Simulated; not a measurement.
# Fe2Cl2O2, r2SCAN +U: a self-consistent calculation at fixed positions

Program: an electronic-structure code (development build), plane waves with its own PAW datasets. The cell matches entry 2106381 of the Crystallography Open Database, at 1.027 times its volume per atom.

## Input

Lengths are in Å, energies in eV and positions fractional. Keys for the starting density, mixing and convergence are left out.

```yaml
crystal:
  lattice:
    - [3.81342675, 0.0, 0.0]
    - [0.0, 7.98701047, 0.0]
    - [0.0, 0.0, 3.33119977]
  atoms:
    - { symbol: Fe, position: [0.25, 0.11568, 0.75] }
    - { symbol: Fe, position: [0.75, 0.88432, 0.25] }
    - { symbol: Cl, position: [0.25, 0.33003, 0.25] }
    - { symbol: Cl, position: [0.75, 0.66997, 0.75] }
    - { symbol: O, position: [0.25, 0.95168, 0.25] }
    - { symbol: O, position: [0.75, 0.04832, 0.75] }
kpoints:
  mp_grid: { grid: [5, 3, 5], shift: [0.5, 0.5, 0.5] }
magnetization:
  spin_polarized: true
scf:
  occupations: { method: methfessel_paxton, width: 0.1635 }
hamiltonian:
  pseudopotentials: { kind: paw }
  xc: r2scan
  hubbard:
    projectors: all-electron-ortho-atomic
    sites: [{ species: Fe, l: d, u_eff: 2.05 }]
basis:
  ecutwfc: 500
```

## Result

- Free energy: -12277.5961 eV per cell, -2046.2660 eV per atom (its zero depends on the PAW datasets)
- Energy extrapolated to zero smearing: -12277.5961 eV per cell
- Valence electrons: 58
- k-points at the start of the run: 38 (the crystal's symmetry wasn't imposed)
- Spin: collinear
- Total spin moment of the cell: about 0.0 μB

Electrons near each atom are the smooth valence density's integral over a sphere (radii in Å: Fe 1.40, Cl 1.28, O 0.95). The spheres may overlap, only waves up to 11 Å⁻¹ are summed, and the values aren't ionic charges. The spin moments are the program's own, from other spheres that don't overlap.

| Atom | Electrons | Spin moment, μB |
|---|---|---|
| Fe 1 | 15.44 | -3.92 |
| Fe 2 | 15.44 | 3.92 |
| Cl 3 | 6.25 | -0.18 |
| Cl 4 | 6.25 | 0.18 |
| O 5 | 5.76 | 0.01 |
| O 6 | 5.76 | -0.01 |

Long-wave Fourier components of the smooth valence density, as its integral over the cell times exp(-iG·r), in electrons:

| h k l | d, Å | Re | Im |
|---|---|---|---|
| 0 1 0 | 7.987 | 27.2 | 0.00 |
| 0 2 0 | 3.994 | 6.28 | 0.00 |
| 1 1 0 | 3.441 | -20.1 | 0.00 |
| 1 -1 0 | 3.441 | 20.1 | 0.00 |
| 0 1 1 | 3.075 | 11.3 | 0.00 |
| 0 1 -1 | 3.075 | -11.3 | 0.00 |
| 1 2 0 | 2.758 | -11.1 | 0.00 |
| 1 -2 0 | 2.758 | 11.1 | 0.00 |
| 0 3 0 | 2.662 | -1.02 | 0.00 |
| 0 2 1 | 2.558 | 29.2 | 0.00 |
| 0 2 -1 | 2.558 | -29.2 | 0.00 |
| 1 0 1 | 2.509 | 6.92 | 0.00 |
| 1 0 -1 | 2.509 | -6.92 | 0.00 |
| 1 1 1 | 2.393 | 9.42 | 0.00 |

This state isn't known to be the ground state.
